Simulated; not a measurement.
# Rb2Al2F8, r2SCAN: a self-consistent calculation at fixed positions

Program: an electronic-structure code (development build), plane waves with its own PAW datasets. The cell is strained, with displaced atoms. It was generated, and needn't be a real material.

## Input

Lengths are in Å, energies in eV and positions fractional. Keys for the starting density, mixing and convergence are left out.

```yaml
crystal:
  lattice:
    - [5.06788, -0.013736, -0.06019]
    - [-0.013736, 5.003445, -0.020518]
    - [-0.073805, -0.02516, 6.233026]
  atoms:
    - { symbol: Rb, position: [0.001625, 0.51293, 0.487382] }
    - { symbol: Rb, position: [0.511176, 0.001409, 0.490459] }
    - { symbol: Al, position: [0.981476, 0.008762, 0.971291] }
    - { symbol: Al, position: [0.477586, 0.504197, 0.992497] }
    - { symbol: F, position: [0.281664, 0.199552, 0.999731] }
    - { symbol: F, position: [0.781414, 0.2987, 0.992931] }
    - { symbol: F, position: [0.719095, 0.779618, 0.991404] }
    - { symbol: F, position: [0.186271, 0.719973, 0.007803] }
    - { symbol: F, position: [0.026668, 0.990309, 0.259539] }
    - { symbol: F, position: [0.498306, 0.491477, 0.697597] }
    - { symbol: F, position: [0.999954, 0.004828, 0.700905] }
    - { symbol: F, position: [0.5263, 0.500298, 0.280001] }
kpoints:
  mp_grid: { grid: [4, 4, 3], shift: [0.0, 0.0, 0.5] }
magnetization:
  spin_polarized: false
scf:
  occupations: { method: fermi_dirac }
  lower_state_search: "off"
hamiltonian:
  pseudopotentials: { kind: paw }
  xc: r2scan
basis:
  ecutwfc: 500
```

## Result

- Free energy: -14134.6609 eV per cell, -1177.8884 eV per atom (its zero depends on the PAW datasets)
- Energy extrapolated to zero smearing: -14134.6609 eV per cell
- Valence electrons: 80
- k-points at the start of the run: 26
- Spin: not polarised

Electrons near each atom are the smooth valence density's integral over a sphere (radii in Å: Rb 1.40, Al 1.40, F 0.96). The spheres may overlap, only waves up to 11 Å⁻¹ are summed, and the values aren't ionic charges.

| Atom | Electrons |
|---|---|
| Rb 1 | 7.48 |
| Rb 2 | 7.48 |
| Al 3 | 5.36 |
| Al 4 | 4.24 |
| F 5 | 6.86 |
| F 6 | 6.86 |
| F 7 | 6.87 |
| F 8 | 6.86 |
| F 9 | 6.81 |
| F 10 | 6.78 |
| F 11 | 6.83 |
| F 12 | 6.80 |

Long-wave Fourier components of the smooth valence density, as its integral over the cell times exp(-iG·r), in electrons:

| h k l | d, Å | Re | Im |
|---|---|---|---|
| 0 0 1 | 6.232 | 10.0 | -0.87 |
| 1 0 0 | 5.067 | 1.33 | 0.68 |
| 0 1 0 | 5.003 | 0.09 | 0.69 |
| 1 0 -1 | 3.978 | 2.95 | 0.12 |
| 0 1 -1 | 3.917 | -0.22 | -0.10 |
| 1 0 1 | 3.886 | 1.28 | -0.30 |
| 0 1 1 | 3.886 | 2.10 | 0.26 |
| 1 -1 0 | 3.570 | 14.0 | -4.86 |
| 1 1 0 | 3.550 | 13.5 | -0.76 |
| 0 0 2 | 3.116 | 11.9 | -1.98 |
| 1 1 -1 | 3.115 | 4.43 | -0.81 |
| 1 -1 -1 | 3.112 | 5.94 | -2.78 |
| 1 -1 1 | 3.083 | 1.29 | -1.31 |
| 1 1 1 | 3.055 | 1.44 | -0.83 |

This state isn't known to be the ground state.
